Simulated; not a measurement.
# La2S6Sc2, revPBE0: a self-consistent calculation at fixed positions

Program: an electronic-structure code (development build), plane waves with its own PAW datasets. The cell is a crystal's, with a point defect. It was generated, and needn't be a real material. It carries a charge of +2 e.

## Input

Lengths are in Å, energies in eV and positions fractional. Keys for the starting density, mixing and convergence are left out.

```yaml
crystal:
  lattice:
    - [4.064932, -0.064011, 0.025065]
    - [2.135823, -6.201286, 0.012314]
    - [-0.06136, -0.000331, -9.399932]
  atoms:
    - { symbol: La, position: [0.746352, 0.50521, 0.748066] }
    - { symbol: La, position: [0.257606, 0.497504, 0.248464] }
    - { symbol: S, position: [0.008271, 0.002836, 0.001423] }
    - { symbol: Sc, position: [0.997849, 0.003218, 0.503223] }
    - { symbol: Sc, position: [0.369558, 0.286665, 0.938907] }
    - { symbol: S, position: [0.652961, 0.709248, 0.442685] }
    - { symbol: S, position: [0.639884, 0.713764, 0.059157] }
    - { symbol: S, position: [0.366401, 0.276616, 0.556284] }
    - { symbol: S, position: [0.081691, 0.835064, 0.749546] }
    - { symbol: S, position: [0.918576, 0.162439, 0.25218] }
kpoints:
  mp_grid: { grid: [4, 2, 1], shift: [0, 0, 0] }
magnetization:
  spin_polarized: false
scf:
  occupations: { method: fermi_dirac }
hamiltonian:
  pseudopotentials: { kind: paw }
  xc: revpbe0
total_charge: 2
basis:
  ecutwfc: 420
```

## Result

The hybrid ran on the mesh above. Its free energy and density were then corrected to a 5×3×2 mesh, by adding the change that a revPBE run showed between the two meshes.

- Free energy: -22250.7888 eV per cell, -2225.0789 eV per atom (its zero depends on the PAW datasets)
- Valence electrons: 78
- k-points at the start of the run: 6
- Spin: not polarised

Electrons near each atom are the smooth valence density's integral over a sphere (radii in Å: La 1.40, S 1.32, Sc 1.40). The spheres may overlap, only waves up to 11 Å⁻¹ are summed, and the values aren't ionic charges.

| Atom | Electrons |
|---|---|
| La 1 | 8.07 |
| La 2 | 8.02 |
| S 3 | 5.00 |
| Sc 4 | 9.23 |
| Sc 5 | 9.14 |
| S 6 | 5.25 |
| S 7 | 5.11 |
| S 8 | 5.25 |
| S 9 | 5.24 |
| S 10 | 5.25 |

Long-wave Fourier components of the smooth valence density, as the integral over the cell of the density times exp(-iG·r), in electrons:

| h k l | d, Å | Re | Im |
|---|---|---|---|
| 0 0 1 | 9.399 | -0.73 | 1.79 |
| 0 1 0 | 6.167 | -2.48 | -3.99 |
| 0 1 1 | 5.157 | -5.53 | -3.39 |
| 0 1 -1 | 5.155 | -4.67 | -3.25 |
| 0 0 2 | 4.700 | 5.93 | 2.14 |
| 1 1 0 | 3.897 | 6.35 | 2.78 |
| 1 0 0 | 3.822 | 4.81 | -2.04 |
| 0 1 2 | 3.739 | 17.4 | -3.72 |
| 0 1 -2 | 3.737 | 12.1 | -2.14 |
| 1 1 -1 | 3.615 | -7.03 | 3.42 |
| 1 1 1 | 3.584 | -3.41 | 1.88 |
| 1 0 -1 | 3.556 | -4.14 | -1.95 |
| 1 0 1 | 3.526 | -8.17 | -3.62 |
| 0 0 3 | 3.133 | -2.03 | 3.95 |

This state isn't known to be the ground state.
